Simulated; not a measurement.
# PdNi, B3LYP: a self-consistent calculation at fixed positions

Program: an electronic-structure code (development build), plane waves with its own PAW datasets. The system is an isolated atom, molecule or cluster in a periodic box.

## Input

Lengths are in Å, energies in eV and positions fractional. Keys for the starting density, mixing and convergence are left out.

```yaml
crystal:
  lattice:
    - [11.650088, 0.0, 0.0]
    - [0.0, 11.650088, 0.0]
    - [0.0, 0.0, 11.650088]
  atoms:
    - { symbol: Pd, position: [0.5, 0.5, 0.354494505], spin: 2.0 }
    - { symbol: Ni, position: [0.5, 0.5, 0.645505495], spin: 2.0 }
kpoints:
  mp_grid: { grid: [1, 1, 1], shift: [0, 0, 0] }
magnetization:
  spin_polarized: true
scf:
  occupations: { method: fermi_dirac, width: 0.072 }
hamiltonian:
  pseudopotentials: { kind: paw }
  xc: b3lyp
basis:
  ecutwfc: 420
```

## Result

- Free energy: -12825.6885 eV per cell, -6412.8443 eV per atom (its zero depends on the PAW datasets)
- Energy extrapolated to zero smearing: -12825.6885 eV per cell
- Valence electrons: 36
- k-points at the start of the run: 1
- Spin: collinear
- Total spin moment of the cell: about 2.0 μB

Electrons near each atom are the smooth valence density's integral over a sphere (radii in Å: Pd 1.40, Ni 1.38). The spheres may overlap, only waves up to 11 Å⁻¹ are summed, and the values aren't ionic charges. The spin moments are the program's own, from other spheres that don't overlap.

| Atom | Electrons | Spin moment, μB |
|---|---|---|
| Pd 1 | 16.94 | 0.21 |
| Ni 2 | 16.74 | 1.63 |

Long-wave Fourier components of the smooth valence density, as its integral over the cell times exp(-iG·r), in electrons:

| h k l | d, Å | Re | Im |
|---|---|---|---|
| 0 0 1 | 11.650 | -21.5 | 0.16 |
| 0 1 0 | 11.650 | -35.0 | 0.00 |
| 1 0 0 | 11.650 | -35.0 | 0.00 |
| 0 1 1 | 8.238 | 20.9 | -0.24 |
| 0 1 -1 | 8.238 | 20.9 | 0.24 |
| 1 0 1 | 8.238 | 20.9 | -0.24 |
| 1 0 -1 | 8.238 | 20.9 | 0.24 |
| 1 1 0 | 8.238 | 34.0 | 0.00 |
| 1 -1 0 | 8.238 | 34.0 | 0.00 |
| 1 1 1 | 6.726 | -20.3 | 0.32 |
| 1 1 -1 | 6.726 | -20.3 | -0.32 |
| 1 -1 1 | 6.726 | -20.3 | 0.32 |
| 1 -1 -1 | 6.726 | -20.3 | -0.32 |
| 0 0 2 | 5.825 | -8.10 | -0.59 |

This state isn't known to be the ground state.
